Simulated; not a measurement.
# MgN2Be2, PBE: a self-consistent calculation at fixed positions

Program: an electronic-structure code (development build), plane waves with its own PAW datasets. The cell is disordered. It was generated, and needn't be a real material.

## Input

Lengths are in Å, energies in eV and positions fractional. Keys for the starting density, mixing and convergence are left out.

```yaml
crystal:
  lattice:
    - [3.054691, 0.258932, 0.041175]
    - [0.303149, 3.361689, -0.236012]
    - [-0.156279, 0.135286, 3.910099]
  atoms:
    - { symbol: Mg, position: [0.78511, 0.980454, 0.600991] }
    - { symbol: "N", position: [0.232477, 0.191869, 0.954071] }
    - { symbol: "N", position: [0.335131, 0.637684, 0.844294] }
    - { symbol: Be, position: [0.365811, 0.532591, 0.3875] }
    - { symbol: Be, position: [0.840033, 0.637424, 0.089495] }
kpoints:
  mp_grid: { grid: [6, 5, 5], shift: [0.0, 0.5, 0.5] }
magnetization:
  spin_polarized: false
scf:
  occupations: { method: cold, width: 0.2674 }
  lower_state_search: "off"
hamiltonian:
  pseudopotentials: { kind: paw }
  xc: pbe
basis:
  ecutwfc: 420
```

## Result

- Free energy: -2872.6436 eV per cell, -574.5287 eV per atom (its zero depends on the PAW datasets)
- Energy extrapolated to zero smearing: -2872.6407 eV per cell
- Valence electrons: 24
- k-points at the start of the run: 76
- Spin: not polarised

Electrons near each atom are the smooth valence density's integral over a sphere (radii in Å: Mg 1.40, N 1.02, Be 1.31). The spheres may overlap, only waves up to 11 Å⁻¹ are summed, and the values aren't ionic charges.

| Atom | Electrons |
|---|---|
| Mg 1 | 9.86 |
| N 2 | 4.88 |
| N 3 | 5.05 |
| Be 4 | 2.60 |
| Be 5 | 3.13 |

Long-wave Fourier components of the smooth valence density, as the integral over the cell of the density times exp(-iG·r), in electrons:

| h k l | d, Å | Re | Im |
|---|---|---|---|
| 0 0 1 | 3.912 | -0.36 | 7.85 |
| 0 1 0 | 3.331 | 5.12 | 1.09 |
| 1 0 0 | 3.020 | 0.22 | 0.92 |
| 0 1 -1 | 2.582 | -3.89 | -5.05 |
| 0 1 1 | 2.493 | -6.42 | 1.02 |
| 1 1 0 | 2.457 | 0.78 | 5.60 |
| 1 0 -1 | 2.410 | -0.43 | -8.31 |
| 1 0 1 | 2.371 | -2.37 | -8.61 |
| 1 1 -1 | 2.119 | 2.20 | -7.44 |
| 1 -1 0 | 2.068 | 3.39 | 6.91 |
| 1 1 1 | 2.044 | -4.64 | -3.80 |
| 0 0 2 | 1.956 | 2.47 | -2.48 |
| 1 -1 1 | 1.836 | -4.58 | -2.55 |
| 1 -1 -1 | 1.820 | 4.04 | -4.65 |

This state isn't known to be the ground state.
